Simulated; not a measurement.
# Sr2CuO2Cl2, r2SCAN +U: a self-consistent calculation at fixed positions

Program: an electronic-structure code (development build), plane waves with its own PAW datasets. The cell matches entry 2002194 of the Crystallography Open Database, at 0.995 times its volume per atom.

## Input

Lengths are in Å, energies in eV and positions fractional. Keys for the starting density, mixing and convergence are left out.

```yaml
crystal:
  lattice:
    - [-1.98395592, 1.98395592, 7.7950751]
    - [1.98395592, -1.98395592, 7.7950751]
    - [1.98395592, 1.98395592, -7.7950751]
  atoms:
    - { symbol: Sr, position: [0.3922, 0.3922, 0.0] }
    - { symbol: Sr, position: [0.6078, 0.6078, 0.0] }
    - { symbol: Cu, position: [0.0, 0.0, 0.0] }
    - { symbol: O, position: [0.5, 0.0, 0.5] }
    - { symbol: O, position: [0.0, 0.5, 0.5] }
    - { symbol: Cl, position: [0.1832, 0.1832, 0.0] }
    - { symbol: Cl, position: [0.8168, 0.8168, 0.0] }
kpoints:
  mp_grid: { grid: [5, 5, 6], shift: [0.0, 0.0, 0.0] }
magnetization:
  spin_polarized: true
scf:
  occupations: { method: fermi_dirac }
hamiltonian:
  pseudopotentials: { kind: paw }
  xc: r2scan
  hubbard:
    projectors: all-electron-ortho-atomic
    sites: [{ species: Cu, l: d, u_eff: 2.58 }]
total_charge: -2
basis:
  ecutwfc: 500
```

## Result

- Free energy: -17033.5002 eV per cell, -2433.3572 eV per atom (its zero depends on the PAW datasets)
- Energy extrapolated to zero smearing: -17033.4520 eV per cell
- Valence electrons: 67
- k-points at the start of the run: 48
- Spin: collinear, with every site's spin moment under 0.01 μB

Electrons near each atom are the smooth valence density's integral over a sphere (radii in Å: Sr 1.40, Cu 1.40, O 0.95, Cl 1.28). The spheres may overlap, only waves up to 11 Å⁻¹ are summed, and the values aren't ionic charges.

| Atom | Electrons |
|---|---|
| Sr 1 | 8.28 |
| Sr 2 | 8.28 |
| Cu 3 | 19.35 |
| O 4 | 5.77 |
| O 5 | 5.77 |
| Cl 6 | 6.38 |
| Cl 7 | 6.38 |

Eigenvalues of the Hubbard occupation matrices (spin up; spin down):

- Cu 3 3d: 0.96 0.98 0.99 0.99 0.99; 0.96 0.98 0.99 0.99 0.99

Long-wave Fourier components of the smooth valence density, as its integral over the cell times exp(-iG·r), in electrons:

| h k l | d, Å | Re | Im |
|---|---|---|---|
| 1 1 -1 | 7.795 | 25.2 | 0.00 |
| 2 2 -2 | 3.897 | 14.6 | 0.00 |
| 0 1 0 | 3.845 | 10.5 | 0.00 |
| 0 1 -1 | 3.845 | 10.5 | 0.00 |
| 1 0 0 | 3.845 | 10.5 | 0.00 |
| 1 0 -1 | 3.845 | 10.5 | 0.00 |
| 1 2 -2 | 3.154 | 12.1 | 0.00 |
| 1 2 -1 | 3.154 | 12.1 | 0.00 |
| 2 1 -2 | 3.154 | 12.1 | 0.00 |
| 2 1 -1 | 3.154 | 12.1 | 0.00 |
| 0 0 1 | 2.806 | 20.4 | 0.00 |
| 1 -1 0 | 2.806 | 20.4 | 0.00 |
| 0 2 -1 | 2.640 | 3.28 | 0.00 |
| 1 1 0 | 2.640 | 3.28 | 0.00 |

This state isn't known to be the ground state.
